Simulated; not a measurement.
# Si2Cr2, BLYP: a self-consistent calculation at fixed positions

Program: an electronic-structure code (development build), plane waves with its own PAW datasets. The cell is a known structure type with other elements put in, at an estimated volume. It was generated, and needn't be a real material.

## Input

Lengths are in Å, energies in eV and positions fractional. Keys for the starting density, mixing and convergence are left out.

```yaml
crystal:
  lattice:
    - [2.32915665, 2.32915665, 4.65831329]
    - [-2.32915665, 2.32915665, 0.0]
    - [2.32915665, 2.32915665, 0.0]
  atoms:
    - { symbol: Si, position: [0.0, 0.0, 0.0] }
    - { symbol: Si, position: [0.5, 0.5, 0.0] }
    - { symbol: Cr, position: [0.25, 0.0, 0.25], spin: 3.0 }
    - { symbol: Cr, position: [0.75, 0.5, 0.25], spin: -3.0 }
kpoints:
  mp_grid: { grid: [4, 6, 7], shift: [0.0, 0.5, 0.5] }
magnetization:
  spin_polarized: true
scf:
  occupations: { method: fermi_dirac, width: 0.0175 }
hamiltonian:
  pseudopotentials: { kind: paw }
  xc: blyp
basis:
  ecutwfc: 420
```

## Result

- Free energy: -8038.4569 eV per cell, -2009.6142 eV per atom (its zero depends on the PAW datasets)
- Energy extrapolated to zero smearing: -8038.4550 eV per cell
- Valence electrons: 36
- k-points at the start of the run: 45
- Spin: collinear
- Total spin moment of the cell: about -0.2 μB

Electrons near each atom are the smooth valence density's integral over a sphere (radii in Å: Si 1.40, Cr 1.40). The spheres may overlap, only waves up to 11 Å⁻¹ are summed, and the values aren't ionic charges. The spin moments are the program's own, from other spheres that don't overlap.

| Atom | Electrons | Spin moment, μB |
|---|---|---|
| Si 1 | 5.10 | 0.00 |
| Si 2 | 5.10 | 0.00 |
| Cr 3 | 14.60 | -0.10 |
| Cr 4 | 14.60 | -0.10 |

Long-wave Fourier components of the smooth valence density, as the integral over the cell of the density times exp(-iG·r), in electrons:

| h k l | d, Å | Re | Im |
|---|---|---|---|
| 0 0 1 | 2.689 | 1.68 | -17.6 |
| 1 1 0 | 2.689 | 1.68 | -17.6 |
| 1 -1 0 | 2.689 | 1.68 | -17.6 |
| 2 0 1 | 2.689 | 1.68 | 17.6 |
| 1 1 1 | 2.329 | -14.7 | 0.00 |
| 1 -1 1 | 2.329 | -14.7 | 0.00 |
| 2 0 0 | 2.329 | -14.7 | 0.00 |
| 0 2 0 | 1.647 | 10.2 | 0.00 |
| 2 0 2 | 1.647 | 10.1 | 0.00 |
| 1 1 -1 | 1.647 | 10.2 | 0.00 |
| 1 -1 -1 | 1.647 | 10.2 | 0.00 |
| 3 1 1 | 1.647 | 10.1 | 0.00 |
| 3 -1 1 | 1.647 | 10.1 | 0.00 |
| 0 2 1 | 1.405 | -0.48 | -7.96 |

This state isn't known to be the ground state.
